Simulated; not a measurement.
# S7SeCuFeCr4, PBE: a self-consistent calculation at fixed positions

Program: an electronic-structure code (development build), plane waves with its own PAW datasets. The cell is a crystal's, with a point defect. It was generated, and needn't be a real material.

## Input

Lengths are in Å, energies in eV and positions fractional. Keys for the starting density, mixing and convergence are left out.

```yaml
crystal:
  lattice:
    - [0.066457, 4.988086, 4.902935]
    - [5.01827, 0.046464, 4.922928]
    - [5.061659, 5.051468, 0.003075]
  atoms:
    - { symbol: S, position: [0.585761, 0.651164, 0.621228] }
    - { symbol: Se, position: [0.164489, 0.611091, 0.600824] }
    - { symbol: S, position: [0.631275, 0.6481, 0.149755] }
    - { symbol: S, position: [0.652147, 0.102512, 0.627431] }
    - { symbol: S, position: [0.171353, 0.144661, 0.067756] }
    - { symbol: S, position: [0.625788, 0.10926, 0.137124] }
    - { symbol: S, position: [0.155468, 0.139902, 0.585643] }
    - { symbol: S, position: [0.116847, 0.61944, 0.131855] }
    - { symbol: Cu, position: [0.786701, 0.773227, 0.711351] }
    - { symbol: Fe, position: [0.99134, 0.003216, 0.006397] }
    - { symbol: Cr, position: [0.372501, 0.358062, 0.422709] }
    - { symbol: Cr, position: [0.860532, 0.371976, 0.363397] }
    - { symbol: Cr, position: [0.392676, 0.360544, 0.884079] }
    - { symbol: Cr, position: [0.390379, 0.880014, 0.37311] }
kpoints:
  mp_grid: { grid: [3, 3, 3], shift: [0.5, 0.5, 0.5] }
magnetization:
  spin_polarized: false
scf:
  occupations: { method: fermi_dirac }
  lower_state_search: "off"
hamiltonian:
  pseudopotentials: { kind: paw }
  xc: pbe
basis:
  ecutwfc: 420
```

## Result

- Free energy: -36401.8779 eV per cell, -2600.1341 eV per atom (its zero depends on the PAW datasets)
- Energy extrapolated to zero smearing: -36401.5365 eV per cell
- Valence electrons: 149
- k-points at the start of the run: 14
- Spin: not polarised

Electrons near each atom are the smooth valence density's integral over a sphere (radii in Å: S 1.32, Se 1.40, Cu 1.40, Fe 1.40, Cr 1.40). The spheres may overlap, only waves up to 11 Å⁻¹ are summed, and the values aren't ionic charges.

| Atom | Electrons |
|---|---|
| S 1 | 5.39 |
| Se 2 | 15.49 |
| S 3 | 5.41 |
| S 4 | 5.80 |
| S 5 | 5.46 |
| S 6 | 5.55 |
| S 7 | 5.46 |
| S 8 | 5.34 |
| Cu 9 | 19.27 |
| Fe 10 | 15.99 |
| Cr 11 | 13.61 |
| Cr 12 | 13.30 |
| Cr 13 | 13.48 |
| Cr 14 | 13.76 |

Long-wave Fourier components of the smooth valence density, as its integral over the cell times exp(-iG·r), in electrons:

| h k l | d, Å | Re | Im |
|---|---|---|---|
| 1 1 1 | 5.784 | -15.1 | -6.00 |
| 0 0 1 | 5.779 | -17.0 | 5.30 |
| 0 1 0 | 5.714 | -4.69 | 4.32 |
| 1 0 0 | 5.683 | 0.87 | -7.33 |
| 0 1 1 | 5.006 | 2.26 | -11.7 |
| 1 0 1 | 4.996 | 4.24 | 9.11 |
| 1 1 0 | 4.911 | -5.24 | 16.4 |
| 1 1 2 | 3.575 | 37.9 | 9.63 |
| 1 2 1 | 3.514 | 35.3 | -0.59 |
| 0 1 -1 | 3.508 | 34.1 | -5.24 |
| 1 -1 0 | 3.498 | 19.3 | 2.62 |
| 1 0 -1 | 3.498 | 17.2 | 0.55 |
| 2 1 1 | 3.496 | 18.6 | -9.50 |
| 1 2 2 | 3.034 | 21.2 | 24.1 |

This state isn't known to be the ground state.
